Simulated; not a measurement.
# O8Y2Nb2, PBE: a self-consistent calculation at fixed positions

Program: an electronic-structure code (development build), plane waves with its own PAW datasets. The cell is disordered. It was generated, and needn't be a real material.

## Input

Lengths are in Å, energies in eV and positions fractional. Keys for the starting density, mixing and convergence are left out.

```yaml
crystal:
  lattice:
    - [5.432603, 1.497549, 0.622179]
    - [0.786385, 5.623964, 0.239171]
    - [0.098557, -0.200047, 5.430857]
  atoms:
    - { symbol: O, position: [0.061924, 0.697023, 0.455672] }
    - { symbol: O, position: [0.796711, 0.331365, 0.434621] }
    - { symbol: O, position: [0.321265, 0.606133, 0.602701] }
    - { symbol: O, position: [0.345848, 0.066035, 0.966159] }
    - { symbol: "Y", position: [0.664922, 0.661678, 0.776292] }
    - { symbol: "Y", position: [0.87677, 0.021075, 0.079837] }
    - { symbol: Nb, position: [0.060502, 0.448714, 0.13643] }
    - { symbol: Nb, position: [0.179312, 0.049772, 0.572929] }
    - { symbol: O, position: [0.809616, 0.97599, 0.550181] }
    - { symbol: O, position: [0.501559, 0.438077, 0.218371] }
    - { symbol: O, position: [0.134145, 0.454341, 0.685452] }
    - { symbol: O, position: [0.42751, 0.155104, 0.263208] }
kpoints:
  mp_grid: { grid: [4, 4, 4], shift: [0.0, 0.0, 0.5] }
magnetization:
  spin_polarized: false
scf:
  occupations: { method: fermi_dirac }
  lower_state_search: "off"
hamiltonian:
  pseudopotentials: { kind: paw }
  xc: pbe
basis:
  ecutwfc: 420
```

## Result

- Free energy: -21326.8038 eV per cell, -1777.2337 eV per atom (its zero depends on the PAW datasets)
- Energy extrapolated to zero smearing: -21326.6794 eV per cell
- Valence electrons: 96
- k-points at the start of the run: 32
- Spin: not polarised

Electrons near each atom are the smooth valence density's integral over a sphere (radii in Å: O 0.95, Y 1.40, Nb 1.40). The spheres may overlap, only waves up to 11 Å⁻¹ are summed, and the values aren't ionic charges.

| Atom | Electrons |
|---|---|
| O 1 | 5.58 |
| O 2 | 5.52 |
| O 3 | 5.55 |
| O 4 | 5.54 |
| Y 5 | 8.89 |
| Y 6 | 8.89 |
| Nb 7 | 11.16 |
| Nb 8 | 11.11 |
| O 9 | 5.52 |
| O 10 | 5.39 |
| O 11 | 5.58 |
| O 12 | 5.51 |

Long-wave Fourier components of the smooth valence density, as the integral over the cell of the density times exp(-iG·r), in electrons:

| h k l | d, Å | Re | Im |
|---|---|---|---|
| 0 0 1 | 5.393 | -9.71 | -2.41 |
| 0 1 0 | 5.208 | -1.78 | -6.31 |
| 1 0 0 | 5.159 | 11.6 | -7.51 |
| 1 1 0 | 4.733 | -4.56 | 2.19 |
| 1 0 1 | 3.984 | -2.28 | 3.23 |
| 0 1 -1 | 3.828 | 13.7 | -6.08 |
| 1 1 1 | 3.699 | -0.48 | -3.33 |
| 0 1 1 | 3.669 | -12.9 | -2.29 |
| 1 0 -1 | 3.516 | -7.18 | 3.72 |
| 1 1 -1 | 3.431 | -21.4 | 0.98 |
| 1 -1 0 | 3.097 | 2.92 | 0.92 |
| 1 2 0 | 2.824 | -1.52 | 0.63 |
| 1 -1 1 | 2.810 | -3.70 | 7.91 |
| 2 1 0 | 2.800 | -3.71 | 14.5 |

This state isn't known to be the ground state.
